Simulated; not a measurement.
# Br2B2Ti, a composed functional: a self-consistent calculation at fixed positions

Program: an electronic-structure code (development build), plane waves with its own PAW datasets. The cell is a known structure type with other elements put in, at an estimated volume. It was generated, and needn't be a real material.

## Input

Lengths are in Å, energies in eV and positions fractional. Keys for the starting density, mixing and convergence are left out.

```yaml
crystal:
  lattice:
    - [0.0, 3.52633053, 0.0]
    - [3.52633053, 0.0, 0.0]
    - [1.76316527, 1.76316527, -7.50989025]
  atoms:
    - { symbol: Br, position: [0.37347, 0.37347, 0.25306] }
    - { symbol: Br, position: [0.62653, 0.62653, 0.74694] }
    - { symbol: B, position: [0.75, 0.25, 0.5] }
    - { symbol: B, position: [0.25, 0.75, 0.5] }
    - { symbol: Ti, position: [0.0, 0.0, 0.0] }
kpoints:
  mp_grid: { grid: [5, 5, 3], shift: [0.0, 0.0, 0.0] }
magnetization:
  spin_polarized: false
scf:
  occupations: { method: fermi_dirac, width: 0.0285 }
  lower_state_search: "off"
hamiltonian:
  pseudopotentials: { kind: paw }
  xc: { exchange: r2scan, correlation: pbe }
basis:
  ecutwfc: 500
```

## Result

- Free energy: -8394.0738 eV per cell, -1678.8148 eV per atom (its zero depends on the PAW datasets)
- Energy extrapolated to zero smearing: -8394.0681 eV per cell
- Valence electrons: 32
- k-points at the start of the run: 24
- Spin: not polarised

Electrons near each atom are the smooth valence density's integral over a sphere (radii in Å: Br 1.40, B 1.15, Ti 1.40). The spheres may overlap, only waves up to 11 Å⁻¹ are summed, and the values aren't ionic charges.

| Atom | Electrons |
|---|---|
| Br 1 | 6.15 |
| Br 2 | 6.15 |
| B 3 | 2.16 |
| B 4 | 2.16 |
| Ti 5 | 10.36 |

Long-wave Fourier components of the smooth valence density, as its integral over the cell times exp(-iG·r), in electrons:

| h k l | d, Å | Re | Im |
|---|---|---|---|
| 0 0 1 | 7.510 | 5.37 | 0.00 |
| 0 0 2 | 3.755 | 4.11 | 0.00 |
| 0 1 0 | 3.433 | 2.95 | 0.00 |
| 0 1 1 | 3.433 | 2.95 | 0.00 |
| 1 0 0 | 3.433 | 2.95 | 0.00 |
| 1 0 1 | 3.433 | 2.95 | 0.00 |
| 0 1 2 | 2.883 | 10.8 | 0.00 |
| 0 1 -1 | 2.883 | 10.8 | 0.00 |
| 1 0 2 | 2.883 | 10.8 | 0.00 |
| 1 0 -1 | 2.883 | 10.8 | 0.00 |
| 0 0 3 | 2.503 | 4.68 | 0.00 |
| 1 1 1 | 2.494 | 8.30 | 0.00 |
| 1 -1 0 | 2.494 | 8.30 | 0.00 |
| 1 1 0 | 2.366 | 7.05 | 0.00 |

This state isn't known to be the ground state.
